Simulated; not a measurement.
# Cs2YCl6Na, PBE0: a self-consistent calculation at fixed positions

Program: an electronic-structure code (development build), plane waves with its own PAW datasets. The cell matches entry 4344487 of the Crystallography Open Database, at 1.005 times its volume per atom.

## Input

Lengths are in Å, energies in eV and positions fractional. Keys for the starting density, mixing and convergence are left out.

```yaml
crystal:
  lattice:
    - [0.0, 5.379347, 5.379347]
    - [5.379347, 0.0, 5.379347]
    - [5.379347, 5.379347, 0.0]
  atoms:
    - { symbol: Cs, position: [0.25, 0.25, 0.25] }
    - { symbol: Cs, position: [0.75, 0.75, 0.75] }
    - { symbol: "Y", position: [0.0, 0.0, 0.0] }
    - { symbol: Cl, position: [0.7561, 0.2439, 0.2439] }
    - { symbol: Cl, position: [0.2439, 0.7561, 0.2439] }
    - { symbol: Cl, position: [0.2439, 0.7561, 0.7561] }
    - { symbol: Cl, position: [0.7561, 0.2439, 0.7561] }
    - { symbol: Cl, position: [0.2439, 0.2439, 0.7561] }
    - { symbol: Cl, position: [0.7561, 0.7561, 0.2439] }
    - { symbol: Na, position: [0.5, 0.5, 0.5] }
kpoints:
  mp_grid: { grid: [2, 2, 2], shift: [0, 0, 0] }
magnetization:
  spin_polarized: false
scf:
  occupations: { method: fermi_dirac, width: 0.0109 }
hamiltonian:
  pseudopotentials: { kind: paw }
  xc: pbe0
basis:
  ecutwfc: 420
```

## Result

The hybrid ran on the mesh above. Its free energy and density were then corrected to a 3×3×3 mesh, by adding the change that a PBE run showed between the two meshes.

- Free energy: -23191.7907 eV per cell, -2319.1791 eV per atom (its zero depends on the PAW datasets)
- Valence electrons: 80
- k-points at the start of the run: 3
- Spin: not polarised

Electrons near each atom are the smooth valence density's integral over a sphere (radii in Å: Cs 1.40, Y 1.40, Cl 1.28, Na 1.40). The spheres may overlap, only waves up to 11 Å⁻¹ are summed, and the values aren't ionic charges.

| Atom | Electrons |
|---|---|
| Cs 1 | 6.67 |
| Cs 2 | 6.67 |
| Y 3 | 8.79 |
| Cl 4 | 6.27 |
| Cl 5 | 6.27 |
| Cl 6 | 6.27 |
| Cl 7 | 6.27 |
| Cl 8 | 6.27 |
| Cl 9 | 6.27 |
| Na 10 | 8.27 |

Long-wave Fourier components of the smooth valence density, as its integral over the cell times exp(-iG·r), in electrons:

| h k l | d, Å | Re | Im |
|---|---|---|---|
| 0 0 1 | 6.212 | 2.01 | 0.00 |
| 0 1 0 | 6.212 | 2.01 | 0.00 |
| 1 0 0 | 6.212 | 2.01 | 0.00 |
| 1 1 1 | 6.212 | 2.01 | 0.00 |
| 0 1 1 | 5.379 | 15.4 | 0.00 |
| 1 0 1 | 5.379 | 15.4 | 0.00 |
| 1 1 0 | 5.379 | 15.4 | 0.00 |
| 0 1 -1 | 3.804 | 13.2 | 0.00 |
| 1 0 -1 | 3.804 | 13.2 | 0.00 |
| 1 1 2 | 3.804 | 13.2 | 0.00 |
| 1 2 1 | 3.804 | 13.2 | 0.00 |
| 1 -1 0 | 3.804 | 13.2 | 0.00 |
| 2 1 1 | 3.804 | 13.2 | 0.00 |
| 0 1 2 | 3.244 | -1.53 | 0.00 |

This state isn't known to be the ground state.
